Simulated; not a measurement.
# Na2Cr2S4, r2SCAN +U: a self-consistent calculation at fixed positions

Program: an electronic-structure code (development build), plane waves with its own PAW datasets. The cell matches entry 9012108 of the Crystallography Open Database, at 1.031 times its volume per atom.

## Input

Lengths are in Å, energies in eV and positions fractional. Keys for the starting density, mixing and convergence are left out.

```yaml
crystal:
  lattice:
    - [0.0, 2.07399729, 13.04127623]
    - [-1.79613023, -1.03699865, 13.04127623]
    - [1.79613023, -1.03699865, 13.04127623]
  atoms:
    - { symbol: Na, position: [0.25, 0.25, 0.25] }
    - { symbol: Na, position: [0.75, 0.75, 0.75] }
    - { symbol: Cr, position: [0.0, 0.0, 0.0], spin: 3.0 }
    - { symbol: Cr, position: [0.5, 0.5, 0.5], spin: -3.0 }
    - { symbol: S, position: [0.13335, 0.13335, 0.13335] }
    - { symbol: S, position: [0.63335, 0.63335, 0.63335] }
    - { symbol: S, position: [0.36665, 0.36665, 0.36665] }
    - { symbol: S, position: [0.86665, 0.86665, 0.86665] }
kpoints:
  mp_grid: { grid: [6, 6, 6], shift: [0.5, 0.5, 0.5] }
magnetization:
  spin_polarized: true
scf:
  occupations: { method: methfessel_paxton, width: 0.0199 }
hamiltonian:
  pseudopotentials: { kind: paw }
  xc: r2scan
  hubbard:
    projectors: all-electron-ortho-atomic
    sites: [{ species: Cr, l: d, u: 6.66, j: 0.85 }]
basis:
  ecutwfc: 500
```

## Result

- Free energy: -13370.3455 eV per cell, -1671.2932 eV per atom (its zero depends on the PAW datasets)
- Energy extrapolated to zero smearing: -13370.3455 eV per cell
- Valence electrons: 70
- k-points at the start of the run: 28
- Spin: collinear
- Total spin moment of the cell: about 0.0 μB

Electrons near each atom are the smooth valence density's integral over a sphere (radii in Å: Na 1.40, Cr 1.40, S 1.32). The spheres may overlap, only waves up to 11 Å⁻¹ are summed, and the values aren't ionic charges. The spin moments are the program's own, from other spheres that don't overlap.

| Atom | Electrons | Spin moment, μB |
|---|---|---|
| Na 1 | 8.29 | 0.00 |
| Na 2 | 8.29 | 0.00 |
| Cr 3 | 13.19 | 3.07 |
| Cr 4 | 13.19 | -3.07 |
| S 5 | 5.47 | 0.17 |
| S 6 | 5.47 | -0.17 |
| S 7 | 5.47 | -0.17 |
| S 8 | 5.47 | 0.17 |

Long-wave Fourier components of the smooth valence density, as its integral over the cell times exp(-iG·r), in electrons:

| h k l | d, Å | Re | Im |
|---|---|---|---|
| 2 2 2 | 6.521 | 15.0 | 0.00 |
| 4 4 4 | 3.260 | 23.3 | 0.00 |
| 1 1 0 | 3.072 | 4.26 | 0.00 |
| 0 1 1 | 3.072 | 4.26 | 0.00 |
| 1 0 1 | 3.072 | 4.26 | 0.00 |
| 1 2 1 | 2.965 | 21.4 | 0.00 |
| 1 1 2 | 2.965 | 21.4 | 0.00 |
| 2 1 1 | 2.965 | 21.4 | 0.00 |
| 2 3 3 | 2.625 | 36.9 | 0.00 |
| 3 3 2 | 2.625 | 36.9 | 0.00 |
| 3 2 3 | 2.625 | 36.9 | 0.00 |
| 3 4 3 | 2.435 | 0.49 | 0.00 |
| 3 3 4 | 2.435 | 0.49 | 0.00 |
| 4 3 3 | 2.435 | 0.49 | 0.00 |

This state isn't known to be the ground state.
